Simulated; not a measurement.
# Sc2Au2Si2, PBE: a self-consistent calculation at fixed positions

Program: an electronic-structure code (development build), plane waves with its own PAW datasets. The cell is strained, with displaced atoms. It was generated, and needn't be a real material.

## Input

Lengths are in Å, energies in eV and positions fractional. Keys for the starting density, mixing and convergence are left out.

```yaml
crystal:
  lattice:
    - [4.473462, -0.137783, -0.146722]
    - [-2.356055, 3.623819, 0.233151]
    - [-0.236978, 0.298009, 7.267802]
  atoms:
    - { symbol: Sc, position: [0.990589, 0.99449, 0.499813] }
    - { symbol: Au, position: [0.684911, 0.339257, 0.216106] }
    - { symbol: Au, position: [0.653563, 0.308621, 0.778626] }
    - { symbol: Sc, position: [0.994874, 0.991597, 0.001952] }
    - { symbol: Si, position: [0.338458, 0.676715, 0.293907] }
    - { symbol: Si, position: [0.331284, 0.666024, 0.70257] }
kpoints:
  mp_grid: { grid: [5, 5, 3], shift: [0.0, 0.5, 0.0] }
magnetization:
  spin_polarized: false
scf:
  occupations: { method: fermi_dirac, width: 0.0456 }
  lower_state_search: "off"
hamiltonian:
  pseudopotentials: { kind: paw }
  xc: pbe
basis:
  ecutwfc: 420
```

## Result

- Free energy: -31845.6682 eV per cell, -5307.6114 eV per atom (its zero depends on the PAW datasets)
- Energy extrapolated to zero smearing: -31845.6605 eV per cell
- Valence electrons: 68
- k-points at the start of the run: 38
- Spin: not polarised

Electrons near each atom are the smooth valence density's integral over a sphere (radii in Å: Sc 1.40, Au 1.40, Si 1.40). The spheres may overlap, only waves up to 11 Å⁻¹ are summed, and the values aren't ionic charges.

| Atom | Electrons |
|---|---|
| Sc 1 | 9.49 |
| Au 2 | 18.07 |
| Au 3 | 18.02 |
| Sc 4 | 9.44 |
| Si 5 | 3.48 |
| Si 6 | 3.43 |

Long-wave Fourier components of the smooth valence density, as the integral over the cell of the density times exp(-iG·r), in electrons:

| h k l | d, Å | Re | Im |
|---|---|---|---|
| 0 0 1 | 7.237 | 4.93 | -0.04 |
| 1 -1 0 | 3.881 | -2.64 | -20.0 |
| 1 0 0 | 3.675 | -0.30 | 21.5 |
| 0 0 2 | 3.618 | -13.1 | -1.04 |
| 1 -1 -1 | 3.570 | -2.61 | -5.42 |
| 0 1 0 | 3.541 | 0.88 | -20.3 |
| 0 1 1 | 3.290 | -0.67 | -2.98 |
| 1 -1 1 | 3.288 | -2.32 | -5.18 |
| 1 0 -1 | 3.287 | -3.10 | 7.00 |
| 1 0 1 | 3.267 | -0.80 | 2.58 |
| 0 1 -1 | 3.081 | -2.94 | -6.44 |
| 1 -1 -2 | 2.787 | 24.4 | 15.1 |
| 0 1 2 | 2.642 | 19.9 | 17.3 |
| 1 0 -2 | 2.588 | 19.5 | -14.2 |

This state isn't known to be the ground state.
